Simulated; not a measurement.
# Ag5Yb, a composed functional: a self-consistent calculation at fixed positions

Program: an electronic-structure code (development build), plane waves with its own PAW datasets. The cell is a known structure type with other elements put in, then strained and with its atoms displaced. It was generated, and needn't be a real material.

## Input

Lengths are in Å, energies in eV and positions fractional. Keys for the starting density, mixing and convergence are left out.

```yaml
crystal:
  lattice:
    - [0.003265, 3.894738, 3.91654]
    - [3.849561, 0.001923, 3.917883]
    - [3.802711, 3.84923, 0.048773]
  atoms:
    - { symbol: Ag, position: [0.632106, 0.61641, 0.622476] }
    - { symbol: Ag, position: [0.117648, 0.628296, 0.63184] }
    - { symbol: Ag, position: [0.628342, 0.613904, 0.124679] }
    - { symbol: Ag, position: [0.624515, 0.123338, 0.615176] }
    - { symbol: Ag, position: [0.259417, 0.246071, 0.252867] }
    - { symbol: Yb, position: [0.986254, 0.00283, 0.014812] }
kpoints:
  mp_grid: { grid: [4, 4, 4], shift: [0.5, 0.0, 0.0] }
magnetization:
  spin_polarized: false
scf:
  occupations: { method: fermi_dirac }
  lower_state_search: standard
hamiltonian:
  pseudopotentials: { kind: paw }
  xc: { exchange: r2scan, correlation: pbe }
basis:
  ecutwfc: 500
```

## Result

- Free energy: -51822.3200 eV per cell, -8637.0533 eV per atom (its zero depends on the PAW datasets)
- Energy extrapolated to zero smearing: -51822.2421 eV per cell
- Valence electrons: 119
- k-points at the start of the run: 32
- Spin: not polarised

Electrons near each atom are the smooth valence density's integral over a sphere (radii in Å: Ag 1.40, Yb 1.40). The spheres may overlap, only waves up to 11 Å⁻¹ are summed, and the values aren't ionic charges.

| Atom | Electrons |
|---|---|
| Ag 1 | 18.22 |
| Ag 2 | 18.23 |
| Ag 3 | 18.24 |
| Ag 4 | 18.22 |
| Ag 5 | 17.97 |
| Yb 6 | 21.99 |

Long-wave Fourier components of the smooth valence density, as its integral over the cell times exp(-iG·r), in electrons:

| h k l | d, Å | Re | Im |
|---|---|---|---|
| 1 1 1 | 4.480 | -0.67 | -7.85 |
| 0 1 0 | 4.478 | -3.05 | 5.05 |
| 1 0 0 | 4.475 | -2.21 | 9.40 |
| 0 0 1 | 4.406 | -3.12 | 4.21 |
| 1 1 0 | 3.892 | 4.14 | 1.81 |
| 1 0 1 | 3.871 | 4.69 | 1.05 |
| 0 1 1 | 3.824 | 1.72 | -2.17 |
| 2 1 1 | 2.762 | 27.3 | 0.81 |
| 1 2 1 | 2.746 | 27.3 | -1.96 |
| 1 -1 0 | 2.736 | 27.1 | -2.29 |
| 0 1 -1 | 2.728 | 27.2 | 2.18 |
| 1 0 -1 | 2.710 | 26.9 | 0.11 |
| 1 1 2 | 2.705 | 26.8 | -2.83 |
| 2 2 1 | 2.356 | 27.7 | -23.7 |

This state isn't known to be the ground state.
